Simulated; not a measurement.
# IYbBi2O4, a composed functional: a self-consistent calculation at fixed positions

Program: an electronic-structure code (development build), plane waves with its own PAW datasets. The cell matches entry 1526555 of the Crystallography Open Database, at 0.991 times its volume per atom.

## Input

Lengths are in Å, energies in eV and positions fractional. Keys for the starting density, mixing and convergence are left out.

```yaml
crystal:
  lattice:
    - [3.863543, 0.0, 0.0]
    - [0.0, 3.863543, 0.0]
    - [0.0, 0.0, 9.519771]
  atoms:
    - { symbol: I, position: [0.0, 0.0, 0.5] }
    - { symbol: Yb, position: [0.0, 0.0, 0.0] }
    - { symbol: Bi, position: [0.5, 0.5, 0.7429] }
    - { symbol: Bi, position: [0.5, 0.5, 0.2571] }
    - { symbol: O, position: [0.5, 0.0, 0.862] }
    - { symbol: O, position: [0.0, 0.5, 0.862] }
    - { symbol: O, position: [0.5, 0.0, 0.138] }
    - { symbol: O, position: [0.0, 0.5, 0.138] }
kpoints:
  mp_grid: { grid: [5, 5, 2], shift: [0.5, 0.5, 0.0] }
magnetization:
  spin_polarized: false
scf:
  occupations: { method: fermi_dirac }
  lower_state_search: "off"
hamiltonian:
  pseudopotentials: { kind: paw }
  xc: { exchange: { pbe: 0.28, slater: 0.72 }, correlation: lda }
basis:
  ecutwfc: 420
```

## Result

- Free energy: -47714.1397 eV per cell, -5964.2675 eV per atom (its zero depends on the PAW datasets)
- Energy extrapolated to zero smearing: -47714.0054 eV per cell
- Valence electrons: 95
- k-points at the start of the run: 12
- Spin: not polarised

Electrons near each atom are the smooth valence density's integral over a sphere (radii in Å: I 1.40, Yb 1.40, Bi 1.40, O 0.95). The spheres may overlap, only waves up to 11 Å⁻¹ are summed, and the values aren't ionic charges.

| Atom | Electrons |
|---|---|
| I 1 | 15.14 |
| Yb 2 | 22.13 |
| Bi 3 | 12.76 |
| Bi 4 | 12.76 |
| O 5 | 5.68 |
| O 6 | 5.68 |
| O 7 | 5.68 |
| O 8 | 5.68 |

Long-wave Fourier components of the smooth valence density, as its integral over the cell times exp(-iG·r), in electrons:

| h k l | d, Å | Re | Im |
|---|---|---|---|
| 0 0 1 | 9.520 | 20.7 | 0.00 |
| 0 0 2 | 4.760 | 7.97 | 0.00 |
| 0 1 0 | 3.864 | 11.3 | 0.00 |
| 1 0 0 | 3.864 | 11.3 | 0.00 |
| 0 1 1 | 3.580 | 7.30 | 0.00 |
| 0 1 -1 | 3.580 | 7.30 | 0.00 |
| 1 0 1 | 3.580 | 7.30 | 0.00 |
| 1 0 -1 | 3.580 | 7.30 | 0.00 |
| 0 0 3 | 3.173 | -7.48 | 0.00 |
| 0 1 2 | 3.000 | 42.1 | 0.00 |
| 0 1 -2 | 3.000 | 42.1 | 0.00 |
| 1 0 2 | 3.000 | 42.1 | 0.00 |
| 1 0 -2 | 3.000 | 42.1 | 0.00 |
| 1 1 0 | 2.732 | 21.9 | 0.00 |

This state isn't known to be the ground state.
